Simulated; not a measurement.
# O, PBE: a self-consistent calculation at fixed positions

Program: an electronic-structure code (development build), plane waves with its own PAW datasets. The system is an isolated atom, molecule or cluster in a periodic box.

## Input

Lengths are in Å, energies in eV and positions fractional. Keys for the starting density, mixing and convergence are left out.

```yaml
crystal:
  lattice:
    - [7.62451, 0.0, 0.0]
    - [0.0, 8.046547, 0.0]
    - [0.0, 0.0, 6.684474]
  atoms:
    - { symbol: O, position: [0.668038, 0.729058, 0.255978] }
kpoints:
  mp_grid: { grid: [1, 1, 1], shift: [0.0, 0.0, 0.0] }
magnetization:
  spin_polarized: false
scf:
  occupations: { method: fermi_dirac }
  lower_state_search: "off"
hamiltonian:
  pseudopotentials: { kind: paw }
  xc: pbe
basis:
  ecutwfc: 420
```

## Result

- Free energy: -560.3375 eV per cell, -560.3375 eV per atom (its zero depends on the PAW datasets)
- Energy extrapolated to zero smearing: -560.1465 eV per cell
- Valence electrons: 6
- k-points at the start of the run: 1
- Spin: not polarised

Electrons near each atom are the smooth valence density's integral over a sphere (radii in Å: O 0.95). The spheres may overlap, only waves up to 11 Å⁻¹ are summed, and the values aren't ionic charges.

| Atom | Electrons |
|---|---|
| O 1 | 5.00 |

Long-wave Fourier components of the smooth valence density, as its integral over the cell times exp(-iG·r), in electrons:

| h k l | d, Å | Re | Im |
|---|---|---|---|
| 0 1 0 | 8.046 | -0.74 | 5.63 |
| 1 0 0 | 7.625 | -2.78 | 4.91 |
| 0 0 1 | 6.684 | -0.21 | -5.54 |
| 1 1 0 | 5.535 | -4.27 | -3.23 |
| 1 -1 0 | 5.535 | 4.97 | 2.00 |
| 0 1 1 | 5.142 | 5.24 | 0.49 |
| 0 1 -1 | 5.142 | -5.19 | -0.89 |
| 1 0 1 | 5.026 | 4.65 | 2.40 |
| 1 0 -1 | 5.026 | -4.45 | -2.75 |
| 1 1 1 | 4.263 | -2.84 | 4.08 |
| 1 1 -1 | 4.263 | 3.14 | -3.85 |
| 1 -1 1 | 4.263 | 1.69 | -4.68 |
| 1 -1 -1 | 4.263 | -2.03 | 4.54 |
| 0 2 0 | 4.023 | -4.69 | -1.26 |

This state isn't known to be the ground state.
